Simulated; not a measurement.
# Cl16Li8Zn4Br, a composed functional: a self-consistent calculation at fixed positions

Program: an electronic-structure code (development build), plane waves with its own PAW datasets. The cell is a crystal's, with a point defect. It was generated, and needn't be a real material.

## Input

Lengths are in Å, energies in eV and positions fractional. Keys for the starting density, mixing and convergence are left out.

```yaml
crystal:
  lattice:
    - [-5.319342, 10.478865, 5.08732]
    - [5.285875, -0.10038, 5.254613]
    - [5.146074, 5.133087, 0.039422]
  atoms:
    - { symbol: Cl, position: [0.127138, 0.380606, 0.251822] }
    - { symbol: Cl, position: [0.626686, 0.881899, 0.247685] }
    - { symbol: Cl, position: [0.128663, 0.873587, 0.738476] }
    - { symbol: Cl, position: [0.628106, 0.371334, 0.750164] }
    - { symbol: Cl, position: [0.125429, 0.38307, 0.742852] }
    - { symbol: Cl, position: [0.628848, 0.882655, 0.740154] }
    - { symbol: Cl, position: [0.373392, 0.633267, 0.74997] }
    - { symbol: Cl, position: [0.871083, 0.131558, 0.747138] }
    - { symbol: Cl, position: [0.37115, 0.623167, 0.249162] }
    - { symbol: Cl, position: [0.870926, 0.125254, 0.246189] }
    - { symbol: Cl, position: [0.371634, 0.122541, 0.74695] }
    - { symbol: Cl, position: [0.871602, 0.621619, 0.747341] }
    - { symbol: Cl, position: [0.124873, 0.860241, 0.256529] }
    - { symbol: Cl, position: [0.626966, 0.370749, 0.247627] }
    - { symbol: Cl, position: [0.373269, 0.121457, 0.258062] }
    - { symbol: Cl, position: [0.875323, 0.623251, 0.260869] }
    - { symbol: Li, position: [0.252531, 0.746881, 0.505376] }
    - { symbol: Li, position: [0.750157, 0.254906, 0.501112] }
    - { symbol: Li, position: [0.000776, 0.50612, 0.496897] }
    - { symbol: Li, position: [0.50213, 0.999004, 0.496927] }
    - { symbol: Li, position: [0.247535, 0.747581, 0.002515] }
    - { symbol: Li, position: [0.750231, 0.248408, 0.996526] }
    - { symbol: Li, position: [0.250941, 0.24696, 0.503631] }
    - { symbol: Li, position: [0.752959, 0.748892, 0.498028] }
    - { symbol: Zn, position: [0.062406, 0.182341, 0.12727] }
    - { symbol: Zn, position: [0.563718, 0.692366, 0.122502] }
    - { symbol: Zn, position: [0.437845, 0.307591, 0.876692] }
    - { symbol: Zn, position: [0.93681, 0.816687, 0.868185] }
    - { symbol: Br, position: [0.746228, 0.838617, 0.919995] }
kpoints:
  mp_grid: { grid: [2, 3, 3], shift: [0.0, 0.5, 0.0] }
magnetization:
  spin_polarized: false
scf:
  occupations: { method: fermi_dirac }
  lower_state_search: "off"
hamiltonian:
  pseudopotentials: { kind: paw }
  xc:
    exchange: { pbe: { weight: 1.0, kappa: 0.846, mu: 0.121 } }
    correlation: pbe
total_charge: -1
basis:
  ecutwfc: 420
```

## Result

- Free energy: -34394.1464 eV per cell, -1186.0050 eV per atom (its zero depends on the PAW datasets)
- Energy extrapolated to zero smearing: -34394.1112 eV per cell
- Valence electrons: 192
- k-points at the start of the run: 10
- Spin: not polarised

Electrons near each atom are the smooth valence density's integral over a sphere (radii in Å: Cl 1.28, Li 1.40, Zn 1.40, Br 1.40). The spheres may overlap, only waves up to 11 Å⁻¹ are summed, and the values aren't ionic charges.

| Atom | Electrons |
|---|---|
| Cl 1 | 6.24 |
| Cl 2 | 6.32 |
| Cl 3 | 6.25 |
| Cl 4 | 6.25 |
| Cl 5 | 6.25 |
| Cl 6 | 6.48 |
| Cl 7 | 6.23 |
| Cl 8 | 6.46 |
| Cl 9 | 6.25 |
| Cl 10 | 6.24 |
| Cl 11 | 6.25 |
| Cl 12 | 6.29 |
| Cl 13 | 6.24 |
| Cl 14 | 6.25 |
| Cl 15 | 6.26 |
| Cl 16 | 6.26 |
| Li 17 | 2.66 |
| Li 18 | 2.66 |
| Li 19 | 2.71 |
| Li 20 | 2.67 |
| Li 21 | 2.65 |
| Li 22 | 2.67 |
| Li 23 | 2.64 |
| Li 24 | 2.64 |
| Zn 25 | 11.32 |
| Zn 26 | 11.69 |
| Zn 27 | 11.35 |
| Zn 28 | 11.54 |
| Br 29 | 6.91 |

Long-wave Fourier components of the smooth valence density, as its integral over the cell times exp(-iG·r), in electrons:

| h k l | d, Å | Re | Im |
|---|---|---|---|
| 1 0 0 | 12.020 | 0.00 | 7.11 |
| 0 1 0 | 6.338 | 3.86 | 5.34 |
| 0 1 1 | 6.277 | 0.69 | 5.33 |
| 1 0 1 | 6.232 | -4.32 | 5.64 |
| 1 -1 0 | 6.140 | 22.1 | 2.93 |
| 2 0 0 | 6.010 | 11.8 | -0.32 |
| 1 1 1 | 5.985 | -23.7 | 0.12 |
| 0 0 1 | 5.925 | 22.9 | 2.95 |
| 1 -1 -1 | 5.221 | 5.23 | 1.57 |
| 2 0 1 | 5.210 | -5.27 | -3.35 |
| 1 1 0 | 5.192 | -4.86 | 3.89 |
| 2 -1 0 | 4.879 | -2.64 | 4.18 |
| 2 1 1 | 4.751 | 0.32 | -5.52 |
| 1 0 -1 | 4.710 | 1.42 | 4.72 |

This state isn't known to be the ground state.
